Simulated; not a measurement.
# In4Zr2, a composed functional: a self-consistent calculation at fixed positions

Program: an electronic-structure code (development build), plane waves with its own PAW datasets. The cell is a known structure type with other elements put in, at an estimated volume. It was generated, and needn't be a real material.

## Input

Lengths are in Å, energies in eV and positions fractional. Keys for the starting density, mixing and convergence are left out.

```yaml
crystal:
  lattice:
    - [0.0, 4.269719, 4.269719]
    - [4.269719, 0.0, 4.269719]
    - [4.269719, 4.269719, 0.0]
  atoms:
    - { symbol: In, position: [0.625, 0.625, 0.625] }
    - { symbol: In, position: [0.125, 0.625, 0.625] }
    - { symbol: In, position: [0.625, 0.625, 0.125] }
    - { symbol: In, position: [0.625, 0.125, 0.625] }
    - { symbol: Zr, position: [0.0, 0.0, 0.0] }
    - { symbol: Zr, position: [0.25, 0.25, 0.25] }
kpoints:
  mp_grid: { grid: [4, 4, 4], shift: [0.0, 0.0, 0.0] }
magnetization:
  spin_polarized: false
scf:
  occupations: { method: fermi_dirac }
  lower_state_search: "off"
hamiltonian:
  pseudopotentials: { kind: paw }
  xc: { exchange: { pbe: 0.42, slater: 0.58 }, correlation: pbe }
basis:
  ecutwfc: 420
```

## Result

- Free energy: -30128.2349 eV per cell, -5021.3725 eV per atom (its zero depends on the PAW datasets)
- Energy extrapolated to zero smearing: -30128.1846 eV per cell
- Valence electrons: 76
- k-points at the start of the run: 8
- Spin: not polarised

Electrons near each atom are the smooth valence density's integral over a sphere (radii in Å: In 1.40, Zr 1.40). The spheres may overlap, only waves up to 11 Å⁻¹ are summed, and the values aren't ionic charges.

| Atom | Electrons |
|---|---|
| In 1 | 11.46 |
| In 2 | 11.46 |
| In 3 | 11.46 |
| In 4 | 11.46 |
| Zr 5 | 9.70 |
| Zr 6 | 9.70 |

Long-wave Fourier components of the smooth valence density, as its integral over the cell times exp(-iG·r), in electrons:

| h k l | d, Å | Re | Im |
|---|---|---|---|
| 0 0 1 | 4.930 | -5.74 | 5.74 |
| 0 1 0 | 4.930 | -5.74 | 5.74 |
| 1 0 0 | 4.930 | -5.74 | 5.74 |
| 1 1 1 | 4.930 | -5.74 | -5.74 |
| 0 1 -1 | 3.019 | 11.6 | 0.00 |
| 1 0 -1 | 3.019 | 11.6 | 0.00 |
| 1 1 2 | 3.019 | 11.6 | 0.00 |
| 1 -1 0 | 3.019 | 11.6 | 0.00 |
| 1 2 1 | 3.019 | 11.6 | 0.00 |
| 2 1 1 | 3.019 | 11.6 | 0.00 |
| 0 1 2 | 2.575 | 13.9 | 13.9 |
| 0 2 1 | 2.575 | 13.9 | 13.9 |
| 1 0 2 | 2.575 | 13.9 | 13.9 |
| 1 1 -1 | 2.575 | 13.9 | -13.9 |

This state isn't known to be the ground state.
